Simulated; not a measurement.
# Mn2Sb2S4Br2, r2SCAN: a self-consistent calculation at fixed positions

Program: an electronic-structure code (development build), plane waves with its own PAW datasets. The cell matches entry 1528449 of the Crystallography Open Database, at 0.983 times its volume per atom.

## Input

Lengths are in Å, energies in eV and positions fractional. Keys for the starting density, mixing and convergence are left out.

```yaml
crystal:
  lattice:
    - [0.0, 3.829171, 0.0]
    - [6.298756, -1.914585, 0.0]
    - [0.166336, 0.0, -9.529463]
  atoms:
    - { symbol: Mn, position: [0.0, 0.0, 0.5] }
    - { symbol: Sb, position: [0.291, 0.582, 0.8094] }
    - { symbol: Sb, position: [0.709, 0.418, 0.1906] }
    - { symbol: S, position: [0.924, 0.848, 0.757] }
    - { symbol: S, position: [0.076, 0.152, 0.243] }
    - { symbol: Br, position: [0.366, 0.732, 0.4299] }
    - { symbol: Br, position: [0.634, 0.268, 0.5701] }
    - { symbol: S, position: [0.36, 0.72, 0.04884] }
    - { symbol: S, position: [0.64, 0.28, 0.95116] }
    - { symbol: Mn, position: [0.0, 0.0, 0.0] }
kpoints:
  mp_grid: { grid: [5, 3, 2], shift: [0.0, 0.0, 0.0] }
magnetization:
  spin_polarized: false
scf:
  occupations: { method: fermi_dirac, width: 0.0218 }
  lower_state_search: "off"
hamiltonian:
  pseudopotentials: { kind: paw }
  xc: r2scan
basis:
  ecutwfc: 500
```

## Result

- Free energy: -30016.1033 eV per cell, -3001.6103 eV per atom (its zero depends on the PAW datasets)
- Energy extrapolated to zero smearing: -30016.0806 eV per cell
- Valence electrons: 98
- k-points at the start of the run: 16
- Spin: not polarised

Electrons near each atom are the smooth valence density's integral over a sphere (radii in Å: Mn 1.40, Sb 1.40, S 1.32, Br 1.40). The spheres may overlap, only waves up to 11 Å⁻¹ are summed, and the values aren't ionic charges.

| Atom | Electrons |
|---|---|
| Mn 1 | 14.02 |
| Sb 2 | 12.94 |
| Sb 3 | 12.94 |
| S 4 | 5.32 |
| S 5 | 5.32 |
| Br 6 | 6.08 |
| Br 7 | 6.08 |
| S 8 | 5.33 |
| S 9 | 5.33 |
| Mn 10 | 14.09 |

Long-wave Fourier components of the smooth valence density, as its integral over the cell times exp(-iG·r), in electrons:

| h k l | d, Å | Re | Im |
|---|---|---|---|
| 0 0 1 | 9.530 | 9.56 | 0.00 |
| 0 1 0 | 6.298 | 7.36 | 0.00 |
| 0 1 1 | 5.297 | -19.3 | 0.00 |
| 0 1 -1 | 5.212 | 3.35 | 0.00 |
| 0 0 2 | 4.765 | 13.1 | 0.00 |
| 0 1 2 | 3.832 | 21.2 | 0.00 |
| 0 1 -2 | 3.768 | 40.2 | 0.00 |
| 1 0 0 | 3.664 | 14.4 | 0.00 |
| 1 -1 0 | 3.664 | 14.4 | 0.00 |
| 1 0 1 | 3.425 | 9.75 | 0.00 |
| 1 -1 -1 | 3.425 | 9.75 | 0.00 |
| 1 0 -1 | 3.414 | -11.9 | 0.00 |
| 1 -1 1 | 3.414 | -11.9 | 0.00 |
| 0 0 3 | 3.176 | -15.3 | 0.00 |

This state isn't known to be the ground state.
